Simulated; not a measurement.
# Cu2F4, a composed functional: a self-consistent calculation at fixed positions

Program: an electronic-structure code (development build), plane waves with its own PAW datasets. The cell is strained, with displaced atoms. It was generated, and needn't be a real material.

## Input

Lengths are in Å, energies in eV and positions fractional. Keys for the starting density, mixing and convergence are left out.

```yaml
crystal:
  lattice:
    - [4.655926, -0.129363, -0.080751]
    - [-0.127954, 4.574922, -0.058206]
    - [-0.449171, -0.031409, 3.428739]
  atoms:
    - { symbol: Cu, position: [0.01025, 0.002105, 0.004201], spin: 1.0 }
    - { symbol: Cu, position: [0.490664, 0.497178, 0.539703], spin: 1.0 }
    - { symbol: F, position: [0.307692, 0.306281, 0.030038], spin: 0.0 }
    - { symbol: F, position: [0.207246, 0.79449, 0.44183], spin: 0.0 }
    - { symbol: F, position: [0.710075, 0.70677, 0.950308], spin: 0.0 }
    - { symbol: F, position: [0.801053, 0.207247, 0.555216], spin: 0.0 }
kpoints:
  mp_grid: { grid: [2, 2, 3], shift: [0, 0, 0] }
magnetization:
  spin_polarized: true
scf:
  occupations: { method: gaussian, width: 0.2203 }
hamiltonian:
  pseudopotentials: { kind: paw }
  xc:
    exchange: hjs_pbesol
    correlation: pbesol
    exx: { coeff: 0.309, omega: 0.171 }
total_charge: -2
basis:
  ecutwfc: 420
```

## Result

The hybrid ran on the mesh above. Its free energy and density were then corrected to a 4×4×5 mesh, by adding the change that a PBEsol run showed between the two meshes.

- Free energy: -16398.9451 eV per cell, -2733.1575 eV per atom (its zero depends on the PAW datasets)
- Valence electrons: 68
- k-points at the start of the run: 8
- Spin: collinear, with every site's spin moment under 0.01 μB

Electrons near each atom are the smooth valence density's integral over a sphere (radii in Å: Cu 1.40, F 0.96). The spheres may overlap, only waves up to 11 Å⁻¹ are summed, and the values aren't ionic charges.

| Atom | Electrons |
|---|---|
| Cu 1 | 19.37 |
| Cu 2 | 19.31 |
| F 3 | 6.84 |
| F 4 | 6.84 |
| F 5 | 6.87 |
| F 6 | 6.82 |

Long-wave Fourier components of the smooth valence density, as its integral over the cell times exp(-iG·r), in electrons:

| h k l | d, Å | Re | Im |
|---|---|---|---|
| 1 0 0 | 4.600 | -0.13 | -1.92 |
| 0 1 0 | 4.568 | -0.46 | -0.37 |
| 0 0 1 | 3.420 | 0.77 | 4.01 |
| 1 -1 0 | 3.341 | 32.5 | -0.12 |
| 1 1 0 | 3.150 | 32.1 | 0.50 |
| 1 0 -1 | 2.962 | 28.6 | 3.92 |
| 0 1 -1 | 2.773 | 21.0 | 4.09 |
| 0 1 1 | 2.703 | 23.0 | -3.88 |
| 1 0 1 | 2.568 | 15.7 | -3.76 |
| 1 -1 -1 | 2.502 | 19.7 | -5.21 |
| 1 1 -1 | 2.469 | -17.5 | -3.15 |
| 2 0 0 | 2.300 | 10.3 | 1.08 |
| 1 -1 1 | 2.291 | 14.7 | 2.00 |
| 0 2 0 | 2.284 | 10.3 | 0.80 |

This state isn't known to be the ground state.
